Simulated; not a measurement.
# V, PBE: a self-consistent calculation at fixed positions

Program: an electronic-structure code (development build), plane waves with its own PAW datasets. The system is an isolated atom, molecule or cluster in a periodic box.

## Input

Lengths are in Å, energies in eV and positions fractional. Keys for the starting density, mixing and convergence are left out.

```yaml
crystal:
  lattice:
    - [8.957592, 0.0, 0.0]
    - [0.0, 8.950397, 0.0]
    - [0.0, 0.0, 8.681073]
  atoms:
    - { symbol: V, position: [0.643934, 0.112129, 0.50194] }
kpoints:
  mp_grid: { grid: [1, 1, 1], shift: [0.0, 0.0, 0.0] }
magnetization:
  spin_polarized: false
scf:
  occupations: { method: cold, width: 0.0139 }
  lower_state_search: "off"
hamiltonian:
  pseudopotentials: { kind: paw }
  xc: pbe
basis:
  ecutwfc: 420
```

## Result

- Free energy: -2904.2629 eV per cell, -2904.2629 eV per atom (its zero depends on the PAW datasets)
- Energy extrapolated to zero smearing: -2904.2617 eV per cell
- Valence electrons: 13
- k-points at the start of the run: 1
- Spin: not polarised

Electrons near each atom are the smooth valence density's integral over a sphere (radii in Å: V 1.40). The spheres may overlap, only waves up to 11 Å⁻¹ are summed, and the values aren't ionic charges.

| Atom | Electrons |
|---|---|
| V 1 | 11.40 |

Long-wave Fourier components of the smooth valence density, as its integral over the cell times exp(-iG·r), in electrons:

| h k l | d, Å | Re | Im |
|---|---|---|---|
| 1 0 0 | 8.958 | -7.48 | 9.50 |
| 0 1 0 | 8.950 | 9.21 | -7.83 |
| 0 0 1 | 8.681 | -12.0 | 0.15 |
| 1 1 0 | 6.331 | 0.43 | 11.3 |
| 1 -1 0 | 6.331 | -11.1 | 2.25 |
| 1 0 1 | 6.234 | 6.87 | -8.96 |
| 1 0 -1 | 6.234 | 7.09 | -8.79 |
| 0 1 1 | 6.231 | -8.52 | 7.42 |
| 0 1 -1 | 6.231 | -8.69 | 7.21 |
| 1 1 1 | 5.115 | -0.54 | -10.7 |
| 1 1 -1 | 5.115 | -0.28 | -10.7 |
| 1 -1 1 | 5.115 | 10.4 | -2.25 |
| 1 -1 -1 | 5.115 | 10.5 | -1.99 |
| 2 0 0 | 4.479 | -2.40 | -9.89 |

A later search on this cell and these settings reached a state 2.6 meV per atom lower, so the state above isn't the ground state.
